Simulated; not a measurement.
# YNiF6, PBE: a self-consistent calculation at fixed positions

Program: an electronic-structure code (development build), plane waves with its own PAW datasets. The cell is a known structure type with other elements put in, then strained and with its atoms displaced. It was generated, and needn't be a real material.

## Input

Lengths are in Å, energies in eV and positions fractional. Keys for the starting density, mixing and convergence are left out.

```yaml
crystal:
  lattice:
    - [3.536011, 1.940268, 2.218773]
    - [-3.588687, 1.9962, 2.251268]
    - [0.022101, -4.057214, 2.346157]
  atoms:
    - { symbol: "Y", position: [0.490659, 0.529115, 0.509891] }
    - { symbol: Ni, position: [0.006578, 0.037857, 0.013975] }
    - { symbol: F, position: [0.286633, 0.932312, 0.273997] }
    - { symbol: F, position: [0.261002, 0.257966, 0.904561] }
    - { symbol: F, position: [0.923481, 0.290299, 0.276413] }
    - { symbol: F, position: [0.698829, 0.072583, 0.705837] }
    - { symbol: F, position: [0.111813, 0.74975, 0.764358] }
    - { symbol: F, position: [0.684447, 0.673287, 0.067358] }
kpoints:
  mp_grid: { grid: [4, 4, 4], shift: [0.0, 0.0, 0.0] }
magnetization:
  spin_polarized: false
scf:
  occupations: { method: fermi_dirac }
  lower_state_search: "off"
hamiltonian:
  pseudopotentials: { kind: paw }
  xc: pbe
basis:
  ecutwfc: 420
```

## Result

- Free energy: -14541.2426 eV per cell, -1817.6553 eV per atom (its zero depends on the PAW datasets)
- Energy extrapolated to zero smearing: -14541.1595 eV per cell
- Valence electrons: 71
- k-points at the start of the run: 36
- Spin: not polarised

Electrons near each atom are the smooth valence density's integral over a sphere (radii in Å: Y 1.40, Ni 1.38, F 0.96). The spheres may overlap, only waves up to 11 Å⁻¹ are summed, and the values aren't ionic charges.

| Atom | Electrons |
|---|---|
| Y 1 | 8.38 |
| Ni 2 | 19.79 |
| F 3 | 6.71 |
| F 4 | 6.85 |
| F 5 | 6.76 |
| F 6 | 6.68 |
| F 7 | 6.71 |
| F 8 | 6.67 |

Long-wave Fourier components of the smooth valence density, as its integral over the cell times exp(-iG·r), in electrons:

| h k l | d, Å | Re | Im |
|---|---|---|---|
| 0 0 1 | 4.595 | 16.0 | -0.02 |
| 0 1 0 | 4.552 | 14.6 | -2.92 |
| 1 0 0 | 4.481 | 12.2 | -2.87 |
| 1 -1 0 | 3.562 | 16.0 | 3.13 |
| 0 1 -1 | 3.522 | 16.3 | -3.29 |
| 1 0 -1 | 3.474 | 16.8 | 0.41 |
| 0 1 1 | 3.007 | 12.1 | -1.86 |
| 1 0 1 | 2.996 | 17.1 | -3.35 |
| 1 1 0 | 2.920 | 15.3 | -8.93 |
| 1 -1 1 | 2.823 | 19.1 | -0.79 |
| 1 -1 -1 | 2.807 | 18.7 | -0.13 |
| 1 1 -1 | 2.718 | 21.3 | -5.06 |
| 0 0 2 | 2.298 | 2.67 | -0.39 |
| 0 2 0 | 2.276 | 3.79 | -7.87 |

This state isn't known to be the ground state.
